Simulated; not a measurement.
# Se4Y4F4, PBE +U: a self-consistent calculation at fixed positions

Program: an electronic-structure code (development build), plane waves with its own PAW datasets. The cell is strained, with displaced atoms. It was generated, and needn't be a real material.

## Input

Lengths are in Å, energies in eV and positions fractional. Keys for the starting density, mixing and convergence are left out.

```yaml
crystal:
  lattice:
    - [10.051929, 0.183516, 0.021516]
    - [0.116901, 6.155408, -0.041355]
    - [0.008856, -0.026723, 4.248122]
  atoms:
    - { symbol: Se, position: [0.442963, 0.219209, 0.263066] }
    - { symbol: Se, position: [0.572268, 0.76135, 0.744016] }
    - { symbol: Se, position: [0.915891, 0.247723, 0.297977] }
    - { symbol: Se, position: [0.079915, 0.72925, 0.759898] }
    - { symbol: "Y", position: [0.153717, 0.004618, 0.230128] }
    - { symbol: "Y", position: [0.849288, 0.973625, 0.734587] }
    - { symbol: "Y", position: [0.649792, 0.466542, 0.260083] }
    - { symbol: "Y", position: [0.332174, 0.533366, 0.747926] }
    - { symbol: F, position: [0.458979, 0.091684, 0.755042] }
    - { symbol: F, position: [0.518006, 0.886778, 0.202692] }
    - { symbol: F, position: [0.967731, 0.407008, 0.784674] }
    - { symbol: F, position: [0.027423, 0.595467, 0.231087] }
kpoints:
  mp_grid: { grid: [2, 3, 4], shift: [0.0, 0.0, 0.5] }
magnetization:
  spin_polarized: false
scf:
  occupations: { method: fermi_dirac }
  lower_state_search: "off"
hamiltonian:
  pseudopotentials: { kind: paw }
  xc: pbe
  hubbard:
    projectors: all-electron-ortho-atomic
    sites: [{ species: "Y", l: d, u_eff: 3.25 }]
basis:
  ecutwfc: 420
```

## Result

- Free energy: -40497.6381 eV per cell, -3374.8032 eV per atom (its zero depends on the PAW datasets)
- Energy extrapolated to zero smearing: -40497.6074 eV per cell
- Valence electrons: 136
- k-points at the start of the run: 12
- Spin: not polarised

Electrons near each atom are the smooth valence density's integral over a sphere (radii in Å: Se 1.40, Y 1.40, F 0.96). The spheres may overlap, only waves up to 11 Å⁻¹ are summed, and the values aren't ionic charges.

| Atom | Electrons |
|---|---|
| Se 1 | 15.13 |
| Se 2 | 15.16 |
| Se 3 | 15.18 |
| Se 4 | 15.23 |
| Y 5 | 8.73 |
| Y 6 | 8.78 |
| Y 7 | 8.79 |
| Y 8 | 8.70 |
| F 9 | 6.69 |
| F 10 | 6.71 |
| F 11 | 6.67 |
| F 12 | 6.67 |

Eigenvalues of the Hubbard occupation matrices (for one spin):

- Y 5 4d: 0.08 0.09 0.15 0.20 0.25
- Y 6 4d: 0.09 0.10 0.15 0.20 0.26
- Y 7 4d: 0.10 0.12 0.16 0.20 0.25
- Y 8 4d: 0.07 0.09 0.15 0.20 0.28

Long-wave Fourier components of the smooth valence density, as its integral over the cell times exp(-iG·r), in electrons:

| h k l | d, Å | Re | Im |
|---|---|---|---|
| 1 0 0 | 10.047 | -0.74 | 0.24 |
| 0 1 0 | 6.152 | 1.82 | 2.14 |
| 1 1 0 | 5.336 | -3.13 | 0.26 |
| 1 -1 0 | 5.161 | -12.1 | -0.75 |
| 2 0 0 | 5.023 | 45.8 | 0.03 |
| 0 0 1 | 4.248 | -0.92 | 0.80 |
| 2 1 0 | 3.964 | 43.5 | 3.66 |
| 1 0 1 | 3.919 | 1.86 | -1.69 |
| 1 0 -1 | 3.906 | -3.23 | -4.85 |
| 2 -1 0 | 3.822 | -39.1 | 4.82 |
| 0 1 -1 | 3.517 | 37.5 | 7.92 |
| 0 1 1 | 3.474 | -37.2 | 2.97 |
| 3 0 0 | 3.349 | -6.95 | 1.82 |
| 1 1 -1 | 3.338 | 11.3 | 4.18 |

This state isn't known to be the ground state.
